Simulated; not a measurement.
# Pb2Ni4Ba4, r2SCAN: a self-consistent calculation at fixed positions

Program: an electronic-structure code (development build), plane waves with its own PAW datasets. The cell is a known structure type with other elements put in, at an estimated volume. It was generated, and needn't be a real material.

## Input

Lengths are in Å, energies in eV and positions fractional. Keys for the starting density, mixing and convergence are left out.

```yaml
crystal:
  lattice:
    - [7.968968, 0.0, 0.0]
    - [0.0, 7.968968, 0.0]
    - [0.0, 0.0, 3.880743]
  atoms:
    - { symbol: Pb, position: [0.0, 0.0, 0.0] }
    - { symbol: Pb, position: [0.5, 0.5, 0.0] }
    - { symbol: Ni, position: [0.377, 0.877, 0.0] }
    - { symbol: Ni, position: [0.123, 0.377, 0.0] }
    - { symbol: Ni, position: [0.623, 0.123, 0.0] }
    - { symbol: Ni, position: [0.877, 0.623, 0.0] }
    - { symbol: Ba, position: [0.1763, 0.6763, 0.5] }
    - { symbol: Ba, position: [0.3237, 0.1763, 0.5] }
    - { symbol: Ba, position: [0.8237, 0.3237, 0.5] }
    - { symbol: Ba, position: [0.6763, 0.8237, 0.5] }
kpoints:
  mp_grid: { grid: [3, 3, 5], shift: [0.5, 0.5, 0.0] }
magnetization:
  spin_polarized: false
scf:
  occupations: { method: fermi_dirac, width: 0.0479 }
  lower_state_search: "off"
hamiltonian:
  pseudopotentials: { kind: paw }
  xc: r2scan
basis:
  ecutwfc: 500
```

## Result

- Free energy: -71079.8759 eV per cell, -7107.9876 eV per atom (its zero depends on the PAW datasets)
- Energy extrapolated to zero smearing: -71079.8502 eV per cell
- Valence electrons: 140
- k-points at the start of the run: 9
- Spin: not polarised

Electrons near each atom are the smooth valence density's integral over a sphere (radii in Å: Pb 1.40, Ni 1.38, Ba 1.40). The spheres may overlap, only waves up to 11 Å⁻¹ are summed, and the values aren't ionic charges.

| Atom | Electrons |
|---|---|
| Pb 1 | 12.11 |
| Pb 2 | 12.11 |
| Ni 3 | 17.44 |
| Ni 4 | 17.44 |
| Ni 5 | 17.44 |
| Ni 6 | 17.44 |
| Ba 7 | 7.51 |
| Ba 8 | 7.51 |
| Ba 9 | 7.51 |
| Ba 10 | 7.51 |

Long-wave Fourier components of the smooth valence density, as its integral over the cell times exp(-iG·r), in electrons:

| h k l | d, Å | Re | Im |
|---|---|---|---|
| 1 1 0 | 5.635 | -16.6 | 0.00 |
| 1 -1 0 | 5.635 | -16.6 | 0.00 |
| 0 2 0 | 3.985 | 8.22 | 0.00 |
| 2 0 0 | 3.985 | 8.22 | 0.00 |
| 0 0 1 | 3.881 | 59.5 | 0.00 |
| 1 2 0 | 3.564 | 28.2 | 0.00 |
| 1 -2 0 | 3.564 | -28.2 | 0.00 |
| 2 1 0 | 3.564 | -28.2 | 0.00 |
| 2 -1 0 | 3.564 | 28.2 | 0.00 |
| 1 1 1 | 3.196 | -9.88 | 0.00 |
| 1 1 -1 | 3.196 | -9.88 | 0.00 |
| 1 -1 1 | 3.196 | -9.88 | 0.00 |
| 1 -1 -1 | 3.196 | -9.88 | 0.00 |
| 2 2 0 | 2.817 | 18.3 | 0.00 |

This state isn't known to be the ground state.
